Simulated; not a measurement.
# Rh2I6, r2SCAN: a self-consistent calculation at fixed positions

Program: an electronic-structure code (development build), plane waves with its own PAW datasets. The cell is a known structure type with other elements put in, then strained and with its atoms displaced. It was generated, and needn't be a real material.

## Input

Lengths are in Å, energies in eV and positions fractional. Keys for the starting density, mixing and convergence are left out.

```yaml
crystal:
  lattice:
    - [7.020944, 0.029684, -0.034658]
    - [-3.484765, 6.221259, 0.067607]
    - [-0.03131, 0.052447, 6.37699]
  atoms:
    - { symbol: Rh, position: [0.99311, 0.989504, 0.999177] }
    - { symbol: Rh, position: [0.967253, 0.977927, 0.495982] }
    - { symbol: I, position: [0.300519, 0.313702, 0.221831] }
    - { symbol: I, position: [0.993372, 0.302362, 0.769442] }
    - { symbol: I, position: [0.677141, 0.994736, 0.249796] }
    - { symbol: I, position: [0.675581, 0.698211, 0.743156] }
    - { symbol: I, position: [0.983765, 0.669343, 0.231346] }
    - { symbol: I, position: [0.322435, 0.014113, 0.769924] }
kpoints:
  mp_grid: { grid: [3, 3, 3], shift: [0.5, 0.5, 0.5] }
magnetization:
  spin_polarized: false
scf:
  occupations: { method: fermi_dirac, width: 0.0176 }
  lower_state_search: "off"
hamiltonian:
  pseudopotentials: { kind: paw }
  xc: r2scan
basis:
  ecutwfc: 500
```

## Result

- Free energy: -58000.5049 eV per cell, -7250.0631 eV per atom (its zero depends on the PAW datasets)
- Energy extrapolated to zero smearing: -58000.5049 eV per cell
- Valence electrons: 136
- k-points at the start of the run: 14
- Spin: not polarised

Electrons near each atom are the smooth valence density's integral over a sphere (radii in Å: Rh 1.40, I 1.40). The spheres may overlap, only waves up to 11 Å⁻¹ are summed, and the values aren't ionic charges.

| Atom | Electrons |
|---|---|
| Rh 1 | 16.22 |
| Rh 2 | 16.07 |
| I 3 | 15.05 |
| I 4 | 15.06 |
| I 5 | 15.07 |
| I 6 | 15.09 |
| I 7 | 15.05 |
| I 8 | 15.05 |

Long-wave Fourier components of the smooth valence density, as its integral over the cell times exp(-iG·r), in electrons:

| h k l | d, Å | Re | Im |
|---|---|---|---|
| 0 0 1 | 6.376 | 7.40 | -0.22 |
| 0 1 0 | 6.235 | 37.0 | 1.57 |
| 1 0 0 | 6.140 | 34.8 | 4.91 |
| 1 -1 0 | 6.096 | 36.6 | 3.77 |
| 0 1 1 | 4.495 | 0.82 | -1.37 |
| 1 -1 -1 | 4.443 | 0.77 | -3.49 |
| 1 0 -1 | 4.424 | 1.85 | -4.06 |
| 0 1 -1 | 4.422 | -1.23 | -6.49 |
| 1 0 1 | 4.421 | 2.54 | -8.09 |
| 1 -1 1 | 4.370 | -0.74 | -1.56 |
| 1 1 0 | 3.590 | -14.5 | 3.51 |
| 1 -2 0 | 3.564 | -6.67 | -1.70 |
| 2 -1 0 | 3.510 | -8.53 | 0.92 |
| 0 0 2 | 3.188 | -39.9 | -1.21 |

This state isn't known to be the ground state.
